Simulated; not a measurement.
# Hg3Sr3O6, r2SCAN: a self-consistent calculation at fixed positions

Program: an electronic-structure code (development build), plane waves with its own PAW datasets. The cell matches entry 2002576 of the Crystallography Open Database, at 0.973 times its volume per atom.

## Input

Lengths are in Å, energies in eV and positions fractional. Keys for the starting density, mixing and convergence are left out.

```yaml
crystal:
  lattice:
    - [3.797757, 0.0, 0.0]
    - [-1.898879, 3.288959, 0.0]
    - [0.0, 0.0, 18.815385]
  atoms:
    - { symbol: Hg, position: [0.375, 0.0, 0.6667] }
    - { symbol: Hg, position: [0.0, 0.375, 0.33337] }
    - { symbol: Hg, position: [0.625, 0.625, 3.0e-05] }
    - { symbol: Sr, position: [0.371, 0.0, 0.1667] }
    - { symbol: Sr, position: [0.0, 0.371, 0.83337] }
    - { symbol: Sr, position: [0.629, 0.629, 0.50003] }
    - { symbol: O, position: [0.631, 0.628, 0.103] }
    - { symbol: O, position: [0.372, 0.003, 0.76967] }
    - { symbol: O, position: [0.997, 0.369, 0.43633] }
    - { symbol: O, position: [0.628, 0.631, 0.897] }
    - { symbol: O, position: [0.003, 0.372, 0.23033] }
    - { symbol: O, position: [0.369, 0.997, 0.56367] }
kpoints:
  mp_grid: { grid: [6, 6, 1], shift: [0.0, 0.0, 0.5] }
magnetization:
  spin_polarized: false
scf:
  occupations: { method: fermi_dirac, width: 0.0601 }
  lower_state_search: "off"
hamiltonian:
  pseudopotentials: { kind: paw }
  xc: r2scan
basis:
  ecutwfc: 500
```

## Result

- Free energy: -55566.4137 eV per cell, -4630.5345 eV per atom (its zero depends on the PAW datasets)
- Energy extrapolated to zero smearing: -55566.4137 eV per cell
- Valence electrons: 126
- k-points at the start of the run: 8
- Spin: not polarised

Electrons near each atom are the smooth valence density's integral over a sphere (radii in Å: Hg 1.40, Sr 1.40, O 0.95). The spheres may overlap, only waves up to 11 Å⁻¹ are summed, and the values aren't ionic charges.

| Atom | Electrons |
|---|---|
| Hg 1 | 18.93 |
| Hg 2 | 18.93 |
| Hg 3 | 18.93 |
| Sr 4 | 8.15 |
| Sr 5 | 8.15 |
| Sr 6 | 8.15 |
| O 7 | 5.71 |
| O 8 | 5.71 |
| O 9 | 5.71 |
| O 10 | 5.71 |
| O 11 | 5.71 |
| O 12 | 5.71 |

Long-wave Fourier components of the smooth valence density, as the integral over the cell of the density times exp(-iG·r), in electrons:

| h k l | d, Å | Re | Im |
|---|---|---|---|
| 0 0 3 | 6.272 | 16.2 | -0.02 |
| 0 1 0 | 3.289 | -11.1 | 0.00 |
| 1 0 0 | 3.289 | -11.1 | 0.00 |
| 1 -1 0 | 3.289 | -11.1 | 0.00 |
| 0 1 1 | 3.240 | -23.0 | 39.9 |
| 0 1 -1 | 3.240 | -3.79 | -6.57 |
| 1 0 1 | 3.240 | -3.79 | -6.57 |
| 1 0 -1 | 3.240 | -23.0 | 39.9 |
| 1 -1 1 | 3.240 | 46.1 | 0.00 |
| 1 -1 -1 | 3.240 | 7.58 | 0.00 |
| 0 0 6 | 3.136 | 32.7 | -0.07 |
| 0 1 2 | 3.105 | -4.57 | -7.91 |
| 0 1 -2 | 3.105 | -29.7 | 51.3 |
| 1 0 2 | 3.105 | -29.6 | 51.4 |

This state isn't known to be the ground state.
